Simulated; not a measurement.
# Cu4B4O8, r2SCAN +U: a self-consistent calculation at fixed positions

Program: an electronic-structure code (development build), plane waves with its own PAW datasets. The cell is a known structure type with other elements put in, then strained and with its atoms displaced. It was generated, and needn't be a real material.

## Input

Lengths are in Å, energies in eV and positions fractional. Keys for the starting density, mixing and convergence are left out.

```yaml
crystal:
  lattice:
    - [5.04057, 0.011336, -0.06999]
    - [0.013724, 5.975803, -0.036124]
    - [-0.067607, -0.028823, 4.812034]
  atoms:
    - { symbol: Cu, position: [0.409822, 0.145843, 0.509835] }
    - { symbol: Cu, position: [0.551651, 0.870745, 0.009185] }
    - { symbol: Cu, position: [0.064471, 0.619536, 0.985786] }
    - { symbol: Cu, position: [0.915333, 0.360203, 0.487555] }
    - { symbol: B, position: [0.07044, 0.117631, 0.997783] }
    - { symbol: B, position: [0.923278, 0.868487, 0.471096] }
    - { symbol: B, position: [0.439344, 0.633125, 0.489192] }
    - { symbol: B, position: [0.580007, 0.372789, 0.000244] }
    - { symbol: O, position: [0.409621, 0.139315, 0.90785] }
    - { symbol: O, position: [0.602033, 0.863113, 0.435642] }
    - { symbol: O, position: [0.092025, 0.644436, 0.426836] }
    - { symbol: O, position: [0.911185, 0.362061, 0.878211] }
    - { symbol: O, position: [0.432019, 0.583075, 0.87447] }
    - { symbol: O, position: [0.570321, 0.427644, 0.328621] }
    - { symbol: O, position: [0.055835, 0.105073, 0.341963] }
    - { symbol: O, position: [0.934101, 0.908768, 0.840454] }
kpoints:
  mp_grid: { grid: [4, 3, 4], shift: [0.5, 0.5, 0.5] }
magnetization:
  spin_polarized: false
scf:
  occupations: { method: fermi_dirac }
  lower_state_search: "off"
hamiltonian:
  pseudopotentials: { kind: paw }
  xc: r2scan
  hubbard:
    projectors: atomic
    sites: [{ species: Cu, l: d, u: 5.38, j: 0.46 }]
basis:
  ecutwfc: 500
```

## Result

- Free energy: -31694.1471 eV per cell, -1980.8842 eV per atom (its zero depends on the PAW datasets)
- Energy extrapolated to zero smearing: -31694.1471 eV per cell
- Valence electrons: 136
- k-points at the start of the run: 24
- Spin: not polarised

Electrons near each atom are the smooth valence density's integral over a sphere (radii in Å: Cu 1.40, B 1.15, O 0.95). The spheres may overlap, only waves up to 11 Å⁻¹ are summed, and the values aren't ionic charges.

| Atom | Electrons |
|---|---|
| Cu 1 | 19.16 |
| Cu 2 | 19.30 |
| Cu 3 | 19.41 |
| Cu 4 | 19.71 |
| B 5 | 3.04 |
| B 6 | 3.14 |
| B 7 | 2.97 |
| B 8 | 3.25 |
| O 9 | 5.77 |
| O 10 | 5.80 |
| O 11 | 5.76 |
| O 12 | 5.77 |
| O 13 | 5.78 |
| O 14 | 5.85 |
| O 15 | 5.82 |
| O 16 | 5.77 |

Eigenvalues of the Hubbard occupation matrices (for one spin):

- Cu 1 3d: 0.99 0.99 0.99 0.99 1.00
- Cu 2 3d: 0.98 0.99 0.99 0.99 1.00
- Cu 3 3d: 0.98 0.99 0.99 0.99 0.99
- Cu 4 3d: 0.98 0.99 0.99 0.99 1.00

Long-wave Fourier components of the smooth valence density, as the integral over the cell of the density times exp(-iG·r), in electrons:

| h k l | d, Å | Re | Im |
|---|---|---|---|
| 0 1 0 | 5.975 | -1.77 | -2.51 |
| 1 0 0 | 5.039 | 0.27 | -0.88 |
| 0 0 1 | 4.810 | -0.07 | 1.16 |
| 1 1 0 | 3.860 | -29.8 | -3.31 |
| 1 -1 0 | 3.844 | -29.2 | -0.73 |
| 0 1 -1 | 3.769 | -0.11 | 35.7 |
| 0 1 1 | 3.725 | -1.60 | 36.3 |
| 1 0 -1 | 3.529 | -4.15 | -2.95 |
| 1 0 1 | 3.432 | -0.42 | -0.62 |
| 1 1 -1 | 3.054 | 3.87 | 15.5 |
| 1 -1 -1 | 3.023 | -4.92 | 16.0 |
| 0 2 0 | 2.988 | -1.74 | -0.20 |
| 1 -1 1 | 2.983 | -2.65 | 12.4 |
| 1 1 1 | 2.969 | -6.11 | 11.2 |

This state isn't known to be the ground state.
